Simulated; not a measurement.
# Sb4Ru2, PBE: a self-consistent calculation at fixed positions

Program: an electronic-structure code (development build), plane waves with its own PAW datasets. The cell is a known structure type with other elements put in, then strained and with its atoms displaced. It was generated, and needn't be a real material.

## Input

Lengths are in Å, energies in eV and positions fractional. Keys for the starting density, mixing and convergence are left out.

```yaml
crystal:
  lattice:
    - [6.140579, 0.000314, -0.012966]
    - [0.000354, 6.772196, 0.063195]
    - [-0.007009, 0.030358, 3.204872]
  atoms:
    - { symbol: Sb, position: [0.165467, 0.327319, 0.129127] }
    - { symbol: Sb, position: [0.801501, 0.636976, 0.993635] }
    - { symbol: Sb, position: [0.65129, 0.112412, 0.601897] }
    - { symbol: Sb, position: [0.381181, 0.837822, 0.489463] }
    - { symbol: Ru, position: [0.009726, 0.001524, 0.906959] }
    - { symbol: Ru, position: [0.481543, 0.524779, 0.384596] }
kpoints:
  mp_grid: { grid: [3, 3, 6], shift: [0.0, 0.0, 0.5] }
magnetization:
  spin_polarized: false
scf:
  occupations: { method: fermi_dirac }
  lower_state_search: "off"
hamiltonian:
  pseudopotentials: { kind: paw }
  xc: pbe
basis:
  ecutwfc: 420
```

## Result

- Free energy: -37692.9907 eV per cell, -6282.1651 eV per atom (its zero depends on the PAW datasets)
- Energy extrapolated to zero smearing: -37692.9478 eV per cell
- Valence electrons: 92
- k-points at the start of the run: 27
- Spin: not polarised

Electrons near each atom are the smooth valence density's integral over a sphere (radii in Å: Sb 1.40, Ru 1.40). The spheres may overlap, only waves up to 11 Å⁻¹ are summed, and the values aren't ionic charges.

| Atom | Electrons |
|---|---|
| Sb 1 | 13.19 |
| Sb 2 | 13.21 |
| Sb 3 | 13.26 |
| Sb 4 | 13.52 |
| Ru 5 | 15.11 |
| Ru 6 | 15.55 |

Long-wave Fourier components of the smooth valence density, as its integral over the cell times exp(-iG·r), in electrons:

| h k l | d, Å | Re | Im |
|---|---|---|---|
| 0 1 0 | 6.771 | 2.36 | 3.12 |
| 1 0 0 | 6.141 | -6.22 | 0.35 |
| 1 1 0 | 4.549 | 6.50 | -6.10 |
| 1 -1 0 | 4.548 | 14.6 | 8.56 |
| 0 2 0 | 3.386 | 11.1 | -6.13 |
| 0 0 1 | 3.204 | -0.18 | -2.60 |
| 2 0 0 | 3.070 | 5.61 | -0.86 |
| 1 2 0 | 2.965 | 26.0 | 8.14 |
| 1 -2 0 | 2.965 | -26.7 | 2.22 |
| 0 1 1 | 2.918 | -4.28 | 15.0 |
| 0 1 -1 | 2.876 | -2.52 | -20.3 |
| 1 0 -1 | 2.846 | 41.0 | -2.14 |
| 1 0 1 | 2.836 | 19.8 | 9.21 |
| 2 1 0 | 2.796 | -18.0 | -2.50 |

This state isn't known to be the ground state.
